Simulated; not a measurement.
# SbCoMn, a composed functional: a self-consistent calculation at fixed positions

Program: an electronic-structure code (development build), plane waves with its own PAW datasets. The cell is a known structure type with other elements put in, at an estimated volume. It was generated, and needn't be a real material.

## Input

Lengths are in Å, energies in eV and positions fractional. Keys for the starting density, mixing and convergence are left out.

```yaml
crystal:
  lattice:
    - [0.0, 2.943855, 2.943855]
    - [2.943855, 0.0, 2.943855]
    - [2.943855, 2.943855, 0.0]
  atoms:
    - { symbol: Sb, position: [0.0, 0.0, 0.0] }
    - { symbol: Co, position: [0.5, 0.5, 0.5] }
    - { symbol: Mn, position: [0.25, 0.25, 0.25] }
kpoints:
  mp_grid: { grid: [5, 5, 5], shift: [0.0, 0.0, 0.0] }
magnetization:
  spin_polarized: false
scf:
  occupations: { method: fermi_dirac }
  lower_state_search: "off"
hamiltonian:
  pseudopotentials: { kind: paw }
  xc: { exchange: { pbe: 0.86, rpw86: 0.14 }, correlation: lda }
basis:
  ecutwfc: 420
```

## Result

- Free energy: -15636.0891 eV per cell, -5212.0297 eV per atom (its zero depends on the PAW datasets)
- Energy extrapolated to zero smearing: -15635.9813 eV per cell
- Valence electrons: 47
- k-points at the start of the run: 10
- Spin: not polarised

Electrons near each atom are the smooth valence density's integral over a sphere (radii in Å: Sb 1.40, Co 1.39, Mn 1.40). The spheres may overlap, only waves up to 11 Å⁻¹ are summed, and the values aren't ionic charges.

| Atom | Electrons |
|---|---|
| Sb 1 | 13.40 |
| Co 2 | 16.53 |
| Mn 3 | 14.97 |

Long-wave Fourier components of the smooth valence density, as its integral over the cell times exp(-iG·r), in electrons:

| h k l | d, Å | Re | Im |
|---|---|---|---|
| 0 1 0 | 3.399 | -3.59 | -11.2 |
| 1 0 0 | 3.399 | -3.59 | -11.2 |
| 1 1 1 | 3.399 | -3.59 | 11.2 |
| 0 0 1 | 3.399 | -3.59 | -11.2 |
| 0 1 1 | 2.944 | 10.9 | 0.00 |
| 1 0 1 | 2.944 | 10.9 | 0.00 |
| 1 1 0 | 2.944 | 10.9 | 0.00 |
| 0 1 -1 | 2.082 | 23.9 | 0.00 |
| 1 0 -1 | 2.082 | 23.9 | 0.00 |
| 1 1 2 | 2.082 | 23.9 | 0.00 |
| 1 2 1 | 2.082 | 23.9 | 0.00 |
| 1 -1 0 | 2.082 | 23.9 | 0.00 |
| 2 1 1 | 2.082 | 23.9 | 0.00 |
| 0 2 1 | 1.775 | -3.59 | 6.49 |

This state isn't known to be the ground state.
